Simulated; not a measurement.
# S2TbRb, a composed functional: a self-consistent calculation at fixed positions

Program: an electronic-structure code (development build), plane waves with its own PAW datasets. The cell is a known structure type with other elements put in, at an estimated volume. It was generated, and needn't be a real material.

## Input

Lengths are in Å, energies in eV and positions fractional. Keys for the starting density, mixing and convergence are left out.

```yaml
crystal:
  lattice:
    - [2.045225, 3.542427, 0.0]
    - [-2.045225, 3.542427, 0.0]
    - [0.0, -2.361618, 7.635728]
  atoms:
    - { symbol: S, position: [0.23272, 0.23272, 0.69816] }
    - { symbol: S, position: [0.76728, 0.76728, 0.30184] }
    - { symbol: Tb, position: [0.5, 0.5, 0.5] }
    - { symbol: Rb, position: [0.0, 0.0, 0.0] }
kpoints:
  mp_grid: { grid: [5, 5, 3], shift: [0.5, 0.5, 0.5] }
magnetization:
  spin_polarized: false
scf:
  occupations: { method: fermi_dirac }
  lower_state_search: "off"
hamiltonian:
  pseudopotentials: { kind: paw }
  xc: { exchange: { rpbe: 0.73, pbe: 0.27 }, correlation: pbe }
basis:
  ecutwfc: 420
```

## Result

- Free energy: -15035.0369 eV per cell, -3758.7592 eV per atom (its zero depends on the PAW datasets)
- Energy extrapolated to zero smearing: -15034.6339 eV per cell
- Valence electrons: 40
- k-points at the start of the run: 24
- Spin: not polarised

Electrons near each atom are the smooth valence density's integral over a sphere (radii in Å: S 1.32, Tb 1.40, Rb 1.40). The spheres may overlap, only waves up to 11 Å⁻¹ are summed, and the values aren't ionic charges.

| Atom | Electrons |
|---|---|
| S 1 | 5.35 |
| S 2 | 5.35 |
| Tb 3 | 16.78 |
| Rb 4 | 7.49 |

Long-wave Fourier components of the smooth valence density, as its integral over the cell times exp(-iG·r), in electrons:

| h k l | d, Å | Re | Im |
|---|---|---|---|
| 0 0 1 | 7.636 | -13.0 | 0.00 |
| 0 0 2 | 3.818 | 12.9 | 0.00 |
| 0 1 0 | 3.501 | -7.12 | 0.00 |
| 1 0 0 | 3.501 | -7.12 | 0.00 |
| 1 1 -1 | 3.501 | -7.12 | 0.00 |
| 0 1 -1 | 3.384 | 11.1 | 0.00 |
| 1 0 -1 | 3.384 | 11.1 | 0.00 |
| 1 1 0 | 3.384 | 11.1 | 0.00 |
| 0 1 1 | 3.013 | 20.8 | 0.00 |
| 1 0 1 | 3.013 | 20.8 | 0.00 |
| 1 1 -2 | 3.013 | 20.8 | 0.00 |
| 0 1 -2 | 2.802 | -4.78 | 0.00 |
| 1 0 -2 | 2.802 | -4.78 | 0.00 |
| 1 1 1 | 2.802 | -4.78 | 0.00 |

This state isn't known to be the ground state.
